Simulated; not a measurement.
# Ni8La2B2, a composed functional: a self-consistent calculation at fixed positions

Program: an electronic-structure code (development build), plane waves with its own PAW datasets. The cell is a known structure type with other elements put in, at an estimated volume. It was generated, and needn't be a real material.

## Input

Lengths are in Å, energies in eV and positions fractional. Keys for the starting density, mixing and convergence are left out.

```yaml
crystal:
  lattice:
    - [5.192895, 0.0, 0.0]
    - [-2.596448, 4.497183, 0.0]
    - [0.0, 0.0, 7.241786]
  atoms:
    - { symbol: Ni, position: [0.3333, 0.6667, 0.0] }
    - { symbol: Ni, position: [0.6666, 0.3333, 0.0] }
    - { symbol: La, position: [0.0, 0.0, 0.0] }
    - { symbol: Ni, position: [0.5, 0.0, 0.287] }
    - { symbol: Ni, position: [0.5, 0.5, 0.287] }
    - { symbol: Ni, position: [0.0, 0.5, 0.287] }
    - { symbol: Ni, position: [0.0, 0.5, 0.713] }
    - { symbol: Ni, position: [0.5, 0.5, 0.713] }
    - { symbol: Ni, position: [0.5, 0.0, 0.713] }
    - { symbol: B, position: [0.3333, 0.6667, 0.5] }
    - { symbol: B, position: [0.6666, 0.3333, 0.5] }
    - { symbol: La, position: [0.0, 0.0, 0.5] }
kpoints:
  mp_grid: { grid: [4, 4, 3], shift: [0.0, 0.0, 0.0] }
magnetization:
  spin_polarized: false
scf:
  occupations: { method: cold, width: 0.0136 }
  lower_state_search: "off"
hamiltonian:
  pseudopotentials: { kind: paw }
  xc: { exchange: rpbe, correlation: lda }
basis:
  ecutwfc: 420
```

## Result

- Free energy: -59976.8348 eV per cell, -4998.0696 eV per atom (its zero depends on the PAW datasets)
- Energy extrapolated to zero smearing: -59976.8347 eV per cell
- Valence electrons: 172
- k-points at the start of the run: 14
- Spin: not polarised

Electrons near each atom are the smooth valence density's integral over a sphere (radii in Å: Ni 1.38, La 1.40, B 1.15). The spheres may overlap, only waves up to 11 Å⁻¹ are summed, and the values aren't ionic charges.

| Atom | Electrons |
|---|---|
| Ni 1 | 17.66 |
| Ni 2 | 17.66 |
| La 3 | 8.20 |
| Ni 4 | 17.89 |
| Ni 5 | 17.88 |
| Ni 6 | 17.88 |
| Ni 7 | 17.88 |
| Ni 8 | 17.88 |
| Ni 9 | 17.89 |
| B 10 | 2.87 |
| B 11 | 2.87 |
| La 12 | 8.40 |

Long-wave Fourier components of the smooth valence density, as its integral over the cell times exp(-iG·r), in electrons:

| h k l | d, Å | Re | Im |
|---|---|---|---|
| 0 0 1 | 7.242 | 5.31 | 0.00 |
| 0 1 0 | 4.497 | -36.0 | 0.00 |
| 1 0 0 | 4.497 | -36.1 | -0.01 |
| 1 -1 0 | 4.497 | -36.1 | -0.01 |
| 0 1 1 | 3.820 | -6.27 | 0.00 |
| 0 1 -1 | 3.820 | -6.27 | 0.00 |
| 1 -1 1 | 3.820 | -6.28 | 0.00 |
| 1 -1 -1 | 3.820 | -6.28 | 0.00 |
| 1 0 1 | 3.820 | -6.28 | 0.00 |
| 1 0 -1 | 3.820 | -6.28 | 0.00 |
| 0 0 2 | 3.621 | -35.2 | 0.00 |
| 0 1 2 | 2.820 | 16.4 | 0.00 |
| 0 1 -2 | 2.820 | 16.4 | 0.00 |
| 1 0 2 | 2.820 | 16.4 | 0.00 |

This state isn't known to be the ground state.
